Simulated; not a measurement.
# La2Ni2O6, PBE +U: a self-consistent calculation at fixed positions

Program: an electronic-structure code (development build), plane waves with its own PAW datasets. The cell matches entry 2104129 of the Crystallography Open Database, at 1.046 times its volume per atom.

## Input

Lengths are in Å, energies in eV and positions fractional. Keys for the starting density, mixing and convergence are left out.

```yaml
crystal:
  lattice:
    - [2.76884305, 1.59859188, 4.44658098]
    - [-2.76884305, 1.59859188, 4.44658098]
    - [0.0, -3.19718375, 4.44658098]
  atoms:
    - { symbol: La, position: [0.25, 0.25, 0.25], spin: 0.0 }
    - { symbol: La, position: [0.75, 0.75, 0.75], spin: 0.0 }
    - { symbol: Ni, position: [0.0, 0.0, 0.0], spin: 2.0 }
    - { symbol: Ni, position: [0.5, 0.5, 0.5], spin: -2.0 }
    - { symbol: O, position: [0.8001, 0.6999, 0.25], spin: 0.0 }
    - { symbol: O, position: [0.25, 0.8001, 0.6999], spin: 0.0 }
    - { symbol: O, position: [0.6999, 0.25, 0.8001], spin: 0.0 }
    - { symbol: O, position: [0.1999, 0.3001, 0.75], spin: 0.0 }
    - { symbol: O, position: [0.75, 0.1999, 0.3001], spin: 0.0 }
    - { symbol: O, position: [0.3001, 0.75, 0.1999], spin: 0.0 }
kpoints:
  mp_grid: { grid: [4, 4, 4], shift: [0.5, 0.5, 0.5] }
magnetization:
  spin_polarized: true
scf:
  occupations: { method: fermi_dirac, width: 0.0635 }
hamiltonian:
  pseudopotentials: { kind: paw }
  xc: pbe
  hubbard:
    projectors: all-electron-ortho-atomic
    sites: [{ species: Ni, l: d, u_eff: 5.7 }]
basis:
  ecutwfc: 420
```

## Result

- Free energy: -27586.5552 eV per cell, -2758.6555 eV per atom (its zero depends on the PAW datasets)
- Energy extrapolated to zero smearing: -27586.5444 eV per cell
- Valence electrons: 94
- k-points at the start of the run: 12
- Spin: collinear
- Total spin moment of the cell: about -2.0 μB

Electrons near each atom are the smooth valence density's integral over a sphere (radii in Å: La 1.40, Ni 1.38, O 0.95). The spheres may overlap, only waves up to 11 Å⁻¹ are summed, and the values aren't ionic charges. The spin moments are the program's own, from other spheres that don't overlap.

| Atom | Electrons | Spin moment, μB |
|---|---|---|
| La 1 | 8.12 | 0.00 |
| La 2 | 8.12 | 0.00 |
| Ni 3 | 18.28 | -1.32 |
| Ni 4 | 18.28 | -1.32 |
| O 5 | 5.66 | 0.12 |
| O 6 | 5.66 | 0.12 |
| O 7 | 5.66 | 0.12 |
| O 8 | 5.66 | 0.12 |
| O 9 | 5.66 | 0.12 |
| O 10 | 5.66 | 0.12 |

Long-wave Fourier components of the smooth valence density, as its integral over the cell times exp(-iG·r), in electrons:

| h k l | d, Å | Re | Im |
|---|---|---|---|
| 1 1 0 | 3.894 | 27.3 | 0.00 |
| 0 1 1 | 3.894 | 27.3 | 0.00 |
| 1 0 1 | 3.894 | 27.3 | 0.00 |
| 0 1 -1 | 2.769 | 23.4 | 0.00 |
| 1 0 -1 | 2.769 | 23.4 | 0.00 |
| 1 -1 0 | 2.769 | 23.4 | 0.00 |
| 1 1 2 | 2.738 | 24.8 | 0.00 |
| 1 2 1 | 2.738 | 24.8 | 0.00 |
| 2 1 1 | 2.738 | 24.8 | 0.00 |
| 0 1 2 | 2.350 | 8.92 | 0.00 |
| 0 2 1 | 2.350 | -8.92 | 0.00 |
| 1 0 2 | 2.350 | -8.92 | 0.00 |
| 1 2 0 | 2.350 | 8.92 | 0.00 |
| 2 0 1 | 2.350 | 8.92 | 0.00 |

This state isn't known to be the ground state.
